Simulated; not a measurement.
# ZnI2, a composed functional: a self-consistent calculation at fixed positions

Program: an electronic-structure code (development build), plane waves with its own PAW datasets. The cell is a known structure type with other elements put in, at an estimated volume, with no exact symmetry. It was generated, and needn't be a real material.

## Input

Lengths are in Å, energies in eV and positions fractional. Keys for the starting density, mixing and convergence are left out.

```yaml
crystal:
  lattice:
    - [4.29705924, 0.18710506, 0.10833929]
    - [-1.98649136, 3.5373439, -0.10043787]
    - [-1.91182629, 1.02665578, 7.1624539]
  atoms:
    - { symbol: Zn, position: [0.998261, 0.968851, 0.999735] }
    - { symbol: I, position: [0.276964, 0.727626, 0.763433] }
    - { symbol: I, position: [0.742639, 0.259491, 0.257458] }
kpoints:
  mp_grid: { grid: [5, 5, 3], shift: [0.0, 0.0, 0.0] }
magnetization:
  spin_polarized: false
scf:
  occupations: { method: fermi_dirac }
  lower_state_search: "off"
hamiltonian:
  pseudopotentials: { kind: paw }
  xc: { exchange: b88, correlation: pbe }
basis:
  ecutwfc: 420
```

## Result

- Free energy: -18399.0192 eV per cell, -6133.0064 eV per atom (its zero depends on the PAW datasets)
- Energy extrapolated to zero smearing: -18399.0190 eV per cell
- Valence electrons: 46
- k-points at the start of the run: 38
- Spin: not polarised

Electrons near each atom are the smooth valence density's integral over a sphere (radii in Å: Zn 1.40, I 1.40). The spheres may overlap, only waves up to 11 Å⁻¹ are summed, and the values aren't ionic charges.

| Atom | Electrons |
|---|---|
| Zn 1 | 10.76 |
| I 2 | 15.04 |
| I 3 | 15.04 |

Long-wave Fourier components of the smooth valence density, as the integral over the cell of the density times exp(-iG·r), in electrons:

| h k l | d, Å | Re | Im |
|---|---|---|---|
| 0 0 1 | 7.223 | 11.6 | -0.06 |
| 1 0 0 | 3.799 | 6.73 | 0.26 |
| 0 0 2 | 3.611 | -14.0 | 3.08 |
| 0 1 0 | 3.587 | 6.58 | 1.66 |
| 1 0 -1 | 3.581 | -14.0 | -0.01 |
| 1 -1 -1 | 3.470 | 13.0 | -1.81 |
| 1 -1 0 | 3.431 | -13.1 | 0.59 |
| 0 1 1 | 3.404 | -13.6 | 2.33 |
| 1 0 1 | 3.179 | 29.4 | -2.54 |
| 0 1 -1 | 3.050 | 28.5 | 3.78 |
| 1 -1 -2 | 2.893 | 27.3 | -0.99 |
| 1 0 -2 | 2.829 | 9.34 | 0.15 |
| 1 -1 1 | 2.826 | 3.66 | -0.75 |
| 0 1 2 | 2.740 | 8.88 | 1.48 |

This state isn't known to be the ground state.
